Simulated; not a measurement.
# Sc12Rh2Te4, r2SCAN: a self-consistent calculation at fixed positions

Program: an electronic-structure code (development build), plane waves with its own PAW datasets. The cell is a slab in vacuum. It was generated, and needn't be a real material.

## Input

Lengths are in Å, energies in eV and positions fractional. Keys for the starting density, mixing and convergence are left out.

```yaml
crystal:
  lattice:
    - [7.917425, 0.0, 0.0]
    - [3.764054, 7.965607, 0.0]
    - [0.0, 0.0, 21.13730742]
  atoms:
    - { symbol: Sc, position: [0.633972, 0.198855, 0.4704599] }
    - { symbol: Sc, position: [0.536759, 0.417837, 0.62642575] }
    - { symbol: Sc, position: [0.924999, 0.363668, 0.42605142] }
    - { symbol: Sc, position: [0.793193, 0.623344, 0.6020684] }
    - { symbol: Sc, position: [0.206948, 0.794505, 0.35602564] }
    - { symbol: Sc, position: [0.091147, 0.022974, 0.50600558] }
    - { symbol: Sc, position: [0.325985, 0.087176, 0.39260213] }
    - { symbol: Sc, position: [0.246722, 0.31557, 0.5575306] }
    - { symbol: Sc, position: [0.933687, 0.761379, 0.45034222] }
    - { symbol: Sc, position: [0.796701, 0.998478, 0.60610388] }
    - { symbol: Sc, position: [0.515324, 0.595804, 0.47806802] }
    - { symbol: Sc, position: [0.355163, 0.871649, 0.64397436] }
    - { symbol: Rh, position: [0.97277, 0.075754, 0.39610974] }
    - { symbol: Rh, position: [0.874162, 0.290699, 0.55466886] }
    - { symbol: Te, position: [0.260814, 0.440173, 0.40873726] }
    - { symbol: Te, position: [0.163398, 0.687706, 0.57601926] }
    - { symbol: Te, position: [0.667656, 0.693947, 0.35872781] }
    - { symbol: Te, position: [0.535749, 0.931772, 0.50683521] }
kpoints:
  mp_grid: { grid: [3, 3, 1], shift: [0.5, 0.5, 0.0] }
magnetization:
  spin_polarized: false
scf:
  occupations: { method: fermi_dirac }
hamiltonian:
  pseudopotentials: { kind: paw }
  xc: r2scan
basis:
  ecutwfc: 500
efield:
  axis: 3
  dipole_correction: true
```

## Result

- Free energy: -66500.3103 eV per cell, -3694.4617 eV per atom (its zero depends on the PAW datasets)
- Energy extrapolated to zero smearing: -66499.9091 eV per cell
- Valence electrons: 230
- k-points at the start of the run: 5
- Spin: not polarised

Electrons near each atom are the smooth valence density's integral over a sphere (radii in Å: Sc 1.40, Rh 1.40, Te 1.40). The spheres may overlap, only waves up to 11 Å⁻¹ are summed, and the values aren't ionic charges.

| Atom | Electrons |
|---|---|
| Sc 1 | 9.43 |
| Sc 2 | 9.32 |
| Sc 3 | 9.53 |
| Sc 4 | 9.29 |
| Sc 5 | 9.44 |
| Sc 6 | 9.70 |
| Sc 7 | 9.42 |
| Sc 8 | 9.28 |
| Sc 9 | 9.37 |
| Sc 10 | 9.29 |
| Sc 11 | 9.33 |
| Sc 12 | 9.24 |
| Rh 13 | 16.37 |
| Rh 14 | 16.18 |
| Te 15 | 14.20 |
| Te 16 | 14.19 |
| Te 17 | 14.12 |
| Te 18 | 14.21 |

Long-wave Fourier components of the smooth valence density, as its integral over the cell times exp(-iG·r), in electrons:

| h k l | d, Å | Re | Im |
|---|---|---|---|
| 0 0 1 | 21.137 | -191 | -10.8 |
| 0 0 2 | 10.569 | 99.3 | 13.5 |
| 0 1 0 | 7.966 | 6.42 | 6.83 |
| 0 1 1 | 7.454 | -3.80 | -4.16 |
| 0 1 -1 | 7.454 | -7.60 | 5.32 |
| 1 0 0 | 7.158 | 9.78 | 0.17 |
| 0 0 3 | 7.046 | -6.21 | -6.54 |
| 1 1 0 | 7.020 | 15.0 | -15.4 |
| 1 0 1 | 6.780 | -16.5 | -9.28 |
| 1 0 -1 | 6.780 | -4.85 | 6.48 |
| 1 1 1 | 6.662 | -18.4 | 15.1 |
| 1 1 -1 | 6.662 | -4.73 | 4.20 |
| 0 1 2 | 6.361 | 5.29 | -7.17 |
| 0 1 -2 | 6.361 | 3.97 | -23.3 |

This state isn't known to be the ground state.
